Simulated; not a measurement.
# CuO2, PBE +U: a self-consistent calculation at fixed positions

Program: an electronic-structure code (development build), plane waves with its own PAW datasets. The cell is a known structure type with other elements put in, then strained and with its atoms displaced. It was generated, and needn't be a real material.

## Input

Lengths are in Å, energies in eV and positions fractional. Keys for the starting density, mixing and convergence are left out.

```yaml
crystal:
  lattice:
    - [0.032331, 2.270169, 2.470581]
    - [2.381598, -0.020745, 2.523657]
    - [2.408607, 2.350254, -0.047754]
  atoms:
    - { symbol: Cu, position: [0.046521, 0.956806, 0.962137] }
    - { symbol: O, position: [0.232248, 0.281364, 0.378869] }
    - { symbol: O, position: [0.679572, 0.816511, 0.789264] }
kpoints:
  mp_grid: { grid: [7, 6, 6], shift: [0.0, 0.5, 0.0] }
magnetization:
  spin_polarized: true
  magnetic_field: 306.86
scf:
  occupations: { method: cold, width: 0.123 }
hamiltonian:
  pseudopotentials: { kind: paw }
  xc: pbe
  hubbard:
    projectors: all-electron-ortho-atomic
    sites: [{ species: Cu, l: d, u_eff: 6.78 }]
basis:
  ecutwfc: 420
```

## Result

- Free energy: -7751.7783 eV per cell, -2583.9261 eV per atom (its zero depends on the PAW datasets)
- Energy extrapolated to zero smearing: -7751.7787 eV per cell
- Valence electrons: 31
- k-points at the start of the run: 126
- Spin: collinear
- Total spin moment of the cell: about 1.0 μB

Electrons near each atom are the smooth valence density's integral over a sphere (radii in Å: Cu 1.40, O 0.95). The spheres may overlap, only waves up to 11 Å⁻¹ are summed, and the values aren't ionic charges. The spin moments are the program's own, from other spheres that don't overlap.

| Atom | Electrons | Spin moment, μB |
|---|---|---|
| Cu 1 | 19.86 | -0.16 |
| O 2 | 5.53 | 0.50 |
| O 3 | 5.53 | 0.49 |

Eigenvalues of the Hubbard occupation matrices (spin up; spin down):

- Cu 1 3d: 0.61 0.98 0.99 0.99 1.00; 0.84 0.96 0.97 0.98 0.99

Long-wave Fourier components of the smooth valence density, as its integral over the cell times exp(-iG·r), in electrons:

| h k l | d, Å | Re | Im |
|---|---|---|---|
| 0 0 1 | 2.834 | 11.7 | 4.47 |
| 0 1 0 | 2.789 | 14.3 | 3.46 |
| 1 1 1 | 2.762 | 15.8 | 1.55 |
| 1 0 0 | 2.709 | 11.9 | -4.32 |
| 1 1 0 | 2.519 | 5.68 | -0.07 |
| 0 1 1 | 2.378 | 6.37 | 11.5 |
| 1 0 1 | 2.319 | 6.40 | 0.91 |
| 0 1 -1 | 1.743 | 14.5 | 1.32 |
| 1 2 1 | 1.732 | 11.8 | 1.27 |
| 1 0 -1 | 1.727 | 11.9 | -1.77 |
| 1 1 2 | 1.682 | 10.5 | 1.07 |
| 2 1 1 | 1.672 | 13.5 | -1.80 |
| 1 -1 0 | 1.640 | 11.5 | -2.80 |
| 1 1 -1 | 1.520 | 9.21 | -1.92 |

This state isn't known to be the ground state.
